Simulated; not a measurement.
# Mg6Ir2, PBE: a self-consistent calculation at fixed positions

Program: an electronic-structure code (development build), plane waves with its own PAW datasets. The cell matches entry 1523606 of the Crystallography Open Database, at 1.021 times its volume per atom.

## Input

Lengths are in Å, energies in eV and positions fractional. Keys for the starting density, mixing and convergence are left out.

```yaml
crystal:
  lattice:
    - [4.580464, 0.0, 0.0]
    - [-2.290232, 3.966799, 0.0]
    - [0.0, 0.0, 8.285918]
  atoms:
    - { symbol: Mg, position: [0.3333, 0.6667, 0.583] }
    - { symbol: Mg, position: [0.6666, 0.3333, 0.083] }
    - { symbol: Mg, position: [0.3333, 0.6667, 0.917] }
    - { symbol: Mg, position: [0.6667, 0.3334, 0.417] }
    - { symbol: Mg, position: [0.0, 0.0, 0.25] }
    - { symbol: Mg, position: [0.0, 0.0, 0.75] }
    - { symbol: Ir, position: [0.3333, 0.6667, 0.25] }
    - { symbol: Ir, position: [0.6666, 0.3333, 0.75] }
kpoints:
  mp_grid: { grid: [5, 5, 2], shift: [0.0, 0.0, 0.0] }
magnetization:
  spin_polarized: false
scf:
  occupations: { method: fermi_dirac }
  lower_state_search: "off"
hamiltonian:
  pseudopotentials: { kind: paw }
  xc: pbe
basis:
  ecutwfc: 420
```

## Result

- Free energy: -35415.9570 eV per cell, -4426.9946 eV per atom (its zero depends on the PAW datasets)
- Energy extrapolated to zero smearing: -35415.9009 eV per cell
- Valence electrons: 94
- k-points at the start of the run: 26
- Spin: not polarised

Electrons near each atom are the smooth valence density's integral over a sphere (radii in Å: Mg 1.40, Ir 1.40). The spheres may overlap, only waves up to 11 Å⁻¹ are summed, and the values aren't ionic charges.

| Atom | Electrons |
|---|---|
| Mg 1 | 9.05 |
| Mg 2 | 9.05 |
| Mg 3 | 9.05 |
| Mg 4 | 9.05 |
| Mg 5 | 9.19 |
| Mg 6 | 9.19 |
| Ir 7 | 15.98 |
| Ir 8 | 15.98 |

Long-wave Fourier components of the smooth valence density, as its integral over the cell times exp(-iG·r), in electrons:

| h k l | d, Å | Re | Im |
|---|---|---|---|
| 0 0 2 | 4.143 | -25.5 | 0.00 |
| 0 1 0 | 3.967 | -12.5 | 0.00 |
| 1 0 0 | 3.967 | -12.5 | -0.01 |
| 1 -1 0 | 3.967 | -12.6 | -0.01 |
| 0 1 1 | 3.578 | 7.00 | 0.00 |
| 0 1 -1 | 3.578 | -6.99 | 0.00 |
| 1 0 1 | 3.578 | -6.99 | -0.01 |
| 1 0 -1 | 3.578 | 6.99 | 0.00 |
| 1 -1 1 | 3.578 | 6.99 | 0.00 |
| 1 -1 -1 | 3.578 | -6.99 | 0.00 |
| 0 1 2 | 2.865 | -11.5 | 0.00 |
| 0 1 -2 | 2.865 | -11.5 | 0.00 |
| 1 0 2 | 2.865 | -11.5 | 0.01 |
| 1 0 -2 | 2.865 | -11.5 | 0.00 |

This state isn't known to be the ground state.
